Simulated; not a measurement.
# GeS, r2SCAN: a self-consistent calculation at fixed positions

Program: an electronic-structure code (development build), plane waves with its own PAW datasets. The cell is a known structure type with other elements put in, at an estimated volume, with no exact symmetry. It was generated, and needn't be a real material.

## Input

Lengths are in Å, energies in eV and positions fractional. Keys for the starting density, mixing and convergence are left out.

```yaml
crystal:
  lattice:
    - [-0.03577274, 2.64052224, 2.46084472]
    - [2.72933777, -0.10911199, 2.53418396]
    - [2.67936815, 2.66389187, -0.05914237]
  atoms:
    - { symbol: Ge, position: [0.965383, 0.047037, 0.011335] }
    - { symbol: S, position: [0.479702, 0.480327, 0.4804] }
kpoints:
  mp_grid: { grid: [6, 6, 6], shift: [0.0, 0.5, 0.0] }
magnetization:
  spin_polarized: false
scf:
  occupations: { method: fermi_dirac }
  lower_state_search: "off"
hamiltonian:
  pseudopotentials: { kind: paw }
  xc: r2scan
basis:
  ecutwfc: 500
```

## Result

- Free energy: -5208.8783 eV per cell, -2604.4391 eV per atom (its zero depends on the PAW datasets)
- Energy extrapolated to zero smearing: -5208.8744 eV per cell
- Valence electrons: 20
- k-points at the start of the run: 108
- Spin: not polarised

Electrons near each atom are the smooth valence density's integral over a sphere (radii in Å: Ge 1.40, S 1.32). The spheres may overlap, only waves up to 11 Å⁻¹ are summed, and the values aren't ionic charges.

| Atom | Electrons |
|---|---|
| Ge 1 | 12.78 |
| S 2 | 5.39 |

Long-wave Fourier components of the smooth valence density, as the integral over the cell of the density times exp(-iG·r), in electrons:

| h k l | d, Å | Re | Im |
|---|---|---|---|
| 0 1 0 | 3.146 | 6.62 | -3.19 |
| 0 0 1 | 3.072 | 7.00 | -1.02 |
| 1 0 0 | 3.028 | 6.79 | 1.75 |
| 1 1 1 | 2.978 | 7.07 | -2.33 |
| 0 1 1 | 2.721 | 10.6 | -2.65 |
| 1 0 1 | 2.703 | 11.0 | 1.86 |
| 1 1 0 | 2.525 | 10.4 | -0.16 |
| 1 -1 0 | 1.949 | 6.94 | 3.50 |
| 0 1 -1 | 1.893 | 7.38 | -1.53 |
| 1 1 2 | 1.888 | 7.31 | -1.23 |
| 1 2 1 | 1.855 | 6.61 | -2.67 |
| 1 0 -1 | 1.847 | 7.04 | 1.95 |
| 2 1 1 | 1.800 | 7.01 | 0.66 |
| 1 -1 1 | 1.659 | 5.46 | 2.71 |

This state isn't known to be the ground state.
